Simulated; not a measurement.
# Li6Pr2Bi3Tl, r2SCAN: a self-consistent calculation at fixed positions

Program: an electronic-structure code (development build), plane waves with its own PAW datasets. The cell is a crystal's, with a point defect. It was generated, and needn't be a real material.

## Input

Lengths are in Å, energies in eV and positions fractional. Keys for the starting density, mixing and convergence are left out.

```yaml
crystal:
  lattice:
    - [6.881502, 3.968351, -0.003129]
    - [-2.294875, 3.970155, 0.002349]
    - [-0.004363, 0.001802, 7.291576]
  atoms:
    - { symbol: Li, position: [0.185877, 0.494042, 0.6462] }
    - { symbol: Li, position: [0.680638, 0.984031, 0.650114] }
    - { symbol: Li, position: [0.319177, 0.004073, 0.343378] }
    - { symbol: Li, position: [0.847859, 0.509889, 0.371809] }
    - { symbol: Li, position: [0.984834, 0.978896, 0.49126] }
    - { symbol: Li, position: [0.48946, 0.479353, 0.492884] }
    - { symbol: Pr, position: [0.994717, 0.974574, 0.00014] }
    - { symbol: Pr, position: [0.502716, 0.496415, 0.999302] }
    - { symbol: Bi, position: [0.156734, 0.502572, 0.256923] }
    - { symbol: Bi, position: [0.666077, 0.997803, 0.257691] }
    - { symbol: Bi, position: [0.333197, 0.981758, 0.747604] }
    - { symbol: Tl, position: [0.832311, 0.485618, 0.752691] }
kpoints:
  mp_grid: { grid: [3, 4, 3], shift: [0.0, 0.5, 0.0] }
magnetization:
  spin_polarized: false
scf:
  occupations: { method: fermi_dirac, width: 0.0968 }
  lower_state_search: standard
hamiltonian:
  pseudopotentials: { kind: paw }
  xc: r2scan
basis:
  ecutwfc: 500
```

## Result

- Free energy: -63824.8209 eV per cell, -5318.7351 eV per atom (its zero depends on the PAW datasets)
- Energy extrapolated to zero smearing: -63824.4818 eV per cell
- Valence electrons: 102
- k-points at the start of the run: 18
- Spin: not polarised

Electrons near each atom are the smooth valence density's integral over a sphere (radii in Å: Li 1.40, Pr 1.40, Bi 1.40, Tl 1.40). The spheres may overlap, only waves up to 11 Å⁻¹ are summed, and the values aren't ionic charges.

| Atom | Electrons |
|---|---|
| Li 1 | 2.83 |
| Li 2 | 2.80 |
| Li 3 | 2.81 |
| Li 4 | 2.85 |
| Li 5 | 2.59 |
| Li 6 | 2.55 |
| Pr 7 | 10.38 |
| Pr 8 | 10.37 |
| Bi 9 | 13.11 |
| Bi 10 | 13.07 |
| Bi 11 | 13.08 |
| Tl 12 | 11.48 |

Long-wave Fourier components of the smooth valence density, as its integral over the cell times exp(-iG·r), in electrons:

| h k l | d, Å | Re | Im |
|---|---|---|---|
| 1 0 0 | 7.944 | 0.09 | -0.68 |
| 0 0 1 | 7.292 | 8.89 | -1.74 |
| 1 0 -1 | 5.374 | -1.47 | 2.32 |
| 1 0 1 | 5.370 | 1.10 | -1.15 |
| 0 1 0 | 4.586 | 1.28 | 2.18 |
| 1 -1 0 | 3.973 | -6.01 | 0.56 |
| 2 0 0 | 3.972 | -4.25 | -0.43 |
| 1 1 0 | 3.970 | -3.57 | 2.51 |
| 0 1 1 | 3.884 | -0.23 | 1.85 |
| 0 1 -1 | 3.880 | 0.00 | -0.16 |
| 0 0 2 | 3.646 | -21.0 | 2.23 |
| 1 -1 -1 | 3.491 | -12.0 | -1.54 |
| 2 0 -1 | 3.489 | 39.0 | 1.31 |
| 1 1 1 | 3.487 | 38.4 | 2.43 |

This state isn't known to be the ground state.
